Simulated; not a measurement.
# Sn2S2Ni3, r2SCAN: a self-consistent calculation at fixed positions

Program: an electronic-structure code (development build), plane waves with its own PAW datasets. The cell is strained, with displaced atoms. It was generated, and needn't be a real material.

## Input

Lengths are in Å, energies in eV and positions fractional. Keys for the starting density, mixing and convergence are left out.

```yaml
crystal:
  lattice:
    - [5.373607, 0.132912, -0.012014]
    - [2.747272, 4.730156, 0.001988]
    - [2.659588, 1.606007, 4.433885]
  atoms:
    - { symbol: Sn, position: [0.543412, 0.475865, 0.504811] }
    - { symbol: S, position: [0.214208, 0.214161, 0.206512] }
    - { symbol: S, position: [0.746163, 0.793842, 0.782955] }
    - { symbol: Sn, position: [0.992678, 0.978447, 0.012446] }
    - { symbol: Ni, position: [0.992791, 0.470519, 0.52053] }
    - { symbol: Ni, position: [0.503338, 0.031586, 0.473156] }
    - { symbol: Ni, position: [0.503283, 0.457663, 0.01232] }
kpoints:
  mp_grid: { grid: [4, 4, 4], shift: [0.0, 0.0, 0.0] }
magnetization:
  spin_polarized: true
scf:
  occupations: { method: fermi_dirac }
hamiltonian:
  pseudopotentials: { kind: paw }
  xc: r2scan
basis:
  ecutwfc: 500
```

## Result

- Free energy: -31426.8965 eV per cell, -4489.5566 eV per atom (its zero depends on the PAW datasets)
- Energy extrapolated to zero smearing: -31426.8322 eV per cell
- Valence electrons: 94
- k-points at the start of the run: 36
- Spin: collinear, with every site's spin moment under 0.01 μB

Electrons near each atom are the smooth valence density's integral over a sphere (radii in Å: Sn 1.40, S 1.32, Ni 1.38). The spheres may overlap, only waves up to 11 Å⁻¹ are summed, and the values aren't ionic charges.

| Atom | Electrons |
|---|---|
| Sn 1 | 12.26 |
| S 2 | 5.65 |
| S 3 | 5.57 |
| Sn 4 | 12.28 |
| Ni 5 | 18.06 |
| Ni 6 | 18.27 |
| Ni 7 | 18.17 |

Long-wave Fourier components of the smooth valence density, as the integral over the cell of the density times exp(-iG·r), in electrons:

| h k l | d, Å | Re | Im |
|---|---|---|---|
| 1 1 1 | 4.441 | 42.3 | 5.48 |
| 0 0 1 | 4.437 | -13.5 | -2.25 |
| 0 1 0 | 4.401 | -13.1 | -10.3 |
| 1 0 0 | 4.345 | -14.4 | 4.76 |
| 1 1 0 | 3.878 | -2.26 | 3.44 |
| 0 1 1 | 3.815 | -1.81 | 0.13 |
| 1 0 1 | 3.755 | -2.80 | 0.73 |
| 1 2 1 | 2.735 | 5.96 | -10.4 |
| 0 1 -1 | 2.710 | 6.77 | 6.96 |
| 1 1 2 | 2.707 | 4.57 | -0.68 |
| 1 0 -1 | 2.705 | 5.70 | -5.95 |
| 2 1 1 | 2.686 | 4.18 | -0.08 |
| 1 -1 0 | 2.647 | 4.72 | -7.14 |
| 1 2 0 | 2.336 | -12.3 | 5.41 |

This state isn't known to be the ground state.
